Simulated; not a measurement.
# Cu6Ge2N2, PBE +U: a self-consistent calculation at fixed positions

Program: an electronic-structure code (development build), plane waves with its own PAW datasets. The cell is a known structure type with other elements put in, at an estimated volume. It was generated, and needn't be a real material.

## Input

Lengths are in Å, energies in eV and positions fractional. Keys for the starting density, mixing and convergence are left out.

```yaml
crystal:
  lattice:
    - [5.372392, 0.0, 0.0]
    - [0.0, 5.372392, 0.0]
    - [0.0, 0.0, 4.010054]
  atoms:
    - { symbol: Cu, position: [0.2041, 0.7041, 0.0655] }
    - { symbol: Cu, position: [0.7041, 0.7959, 0.9345] }
    - { symbol: Cu, position: [0.7959, 0.2959, 0.0655] }
    - { symbol: Cu, position: [0.2959, 0.2041, 0.9345] }
    - { symbol: Ge, position: [0.0, 0.5, 0.548] }
    - { symbol: Ge, position: [0.5, 0.0, 0.452] }
    - { symbol: Cu, position: [0.0, 0.0, 0.5] }
    - { symbol: Cu, position: [0.5, 0.5, 0.5] }
    - { symbol: "N", position: [0.0, 0.0, 0.0] }
    - { symbol: "N", position: [0.5, 0.5, 0.0] }
kpoints:
  mp_grid: { grid: [4, 4, 5], shift: [0.5, 0.5, 0.0] }
magnetization:
  spin_polarized: true
scf:
  occupations: { method: cold, width: 0.0229 }
hamiltonian:
  pseudopotentials: { kind: paw }
  xc: pbe
  hubbard:
    projectors: all-electron-ortho-atomic
    sites: [{ species: Cu, l: d, u_eff: 6.35 }]
    double_counting: amf
basis:
  ecutwfc: 420
```

## Result

- Free energy: -49104.7438 eV per cell, -4910.4744 eV per atom (its zero depends on the PAW datasets)
- Energy extrapolated to zero smearing: -49104.7437 eV per cell
- Valence electrons: 152
- k-points at the start of the run: 9
- Spin: collinear, with every site's spin moment under 0.01 μB

Electrons near each atom are the smooth valence density's integral over a sphere (radii in Å: Cu 1.40, Ge 1.40, N 1.02). The spheres may overlap, only waves up to 11 Å⁻¹ are summed, and the values aren't ionic charges.

| Atom | Electrons |
|---|---|
| Cu 1 | 19.12 |
| Cu 2 | 19.12 |
| Cu 3 | 19.12 |
| Cu 4 | 19.12 |
| Ge 5 | 13.06 |
| Ge 6 | 13.06 |
| Cu 7 | 19.04 |
| Cu 8 | 19.04 |
| N 9 | 4.97 |
| N 10 | 4.97 |

Long-wave Fourier components of the smooth valence density, as its integral over the cell times exp(-iG·r), in electrons:

| h k l | d, Å | Re | Im |
|---|---|---|---|
| 0 0 1 | 4.010 | 13.7 | 0.00 |
| 1 1 0 | 3.799 | 12.7 | 0.00 |
| 1 -1 0 | 3.799 | 12.7 | 0.00 |
| 0 1 1 | 3.214 | 0.00 | 0.89 |
| 0 1 -1 | 3.214 | 0.00 | -0.89 |
| 1 0 1 | 3.214 | 0.00 | -0.89 |
| 1 0 -1 | 3.214 | 0.00 | 0.89 |
| 1 1 1 | 2.758 | -8.33 | -20.6 |
| 1 1 -1 | 2.758 | -8.33 | 20.6 |
| 1 -1 1 | 2.758 | -8.33 | 20.6 |
| 1 -1 -1 | 2.758 | -8.33 | -20.6 |
| 0 2 0 | 2.686 | 5.50 | 0.00 |
| 2 0 0 | 2.686 | 5.50 | 0.00 |
| 1 2 0 | 2.403 | -27.1 | 0.00 |

This state isn't known to be the ground state.
